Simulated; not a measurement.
# Co2In6, LDA: a self-consistent calculation at fixed positions

Program: an electronic-structure code (development build), plane waves with its own PAW datasets. The cell is a slab in vacuum. It was generated, and needn't be a real material.

## Input

Lengths are in Å, energies in eV and positions fractional. Keys for the starting density, mixing and convergence are left out.

```yaml
crystal:
  lattice:
    - [18.995288, 0.0, 0.0]
    - [0.32633, -3.490972, 0.0]
    - [0.0, 0.0, 13.627507]
  atoms:
    - { symbol: Co, position: [0.941573, 0.988342, 0.152189], spin: 3.0 }
    - { symbol: Co, position: [0.699868, 0.632647, 0.087976], spin: -3.0 }
    - { symbol: In, position: [0.852635, 0.576331, 0.048713] }
    - { symbol: In, position: [0.58736, 0.203617, 0.116748] }
    - { symbol: In, position: [0.444792, 0.76653, 0.129763] }
    - { symbol: In, position: [0.203158, 0.878258, 0.110001] }
    - { symbol: In, position: [0.051077, 0.45112, 0.117328] }
    - { symbol: In, position: [0.320119, 0.339122, 0.021993] }
kpoints:
  mp_grid: { grid: [1, 5, 1], shift: [0.5, 0.0, 0.0] }
magnetization:
  spin_polarized: true
scf:
  occupations: { method: fermi_dirac }
hamiltonian:
  pseudopotentials: { kind: paw }
  xc: lda
basis:
  ecutwfc: 420
```

## Result

- Free energy: -42858.0825 eV per cell, -5357.2603 eV per atom (its zero depends on the PAW datasets)
- Energy extrapolated to zero smearing: -42857.8543 eV per cell
- Valence electrons: 112
- k-points at the start of the run: 3
- Spin: collinear
- Total spin moment of the cell: about -0.2 μB

Electrons near each atom are the smooth valence density's integral over a sphere (radii in Å: Co 1.39, In 1.40). The spheres may overlap, only waves up to 11 Å⁻¹ are summed, and the values aren't ionic charges. The spin moments are the program's own, from other spheres that don't overlap.

| Atom | Electrons | Spin moment, μB |
|---|---|---|
| Co 1 | 16.10 | 1.61 |
| Co 2 | 15.95 | -1.83 |
| In 3 | 11.33 | -0.01 |
| In 4 | 11.35 | 0.02 |
| In 5 | 11.32 | 0.01 |
| In 6 | 11.34 | -0.01 |
| In 7 | 11.34 | -0.01 |
| In 8 | 11.35 | -0.01 |

Long-wave Fourier components of the smooth valence density, as its integral over the cell times exp(-iG·r), in electrons:

| h k l | d, Å | Re | Im |
|---|---|---|---|
| 1 0 0 | 18.913 | 5.67 | 6.82 |
| 0 0 1 | 13.627 | 85.3 | -62.0 |
| 1 0 1 | 11.056 | 7.73 | -1.02 |
| 1 0 -1 | 11.056 | -3.61 | 11.2 |
| 2 0 0 | 9.456 | 2.33 | 5.29 |
| 2 0 1 | 7.769 | -7.00 | -6.16 |
| 2 0 -1 | 7.769 | -3.17 | 16.3 |
| 0 0 2 | 6.814 | 26.0 | -84.4 |
| 1 0 2 | 6.410 | 4.10 | -4.95 |
| 1 0 -2 | 6.410 | -13.9 | 6.69 |
| 3 0 0 | 6.304 | 13.2 | 11.0 |
| 3 0 1 | 5.722 | 17.3 | 0.86 |
| 3 0 -1 | 5.722 | 3.57 | 13.0 |
| 2 0 2 | 5.528 | -24.3 | -3.21 |

This state isn't known to be the ground state.
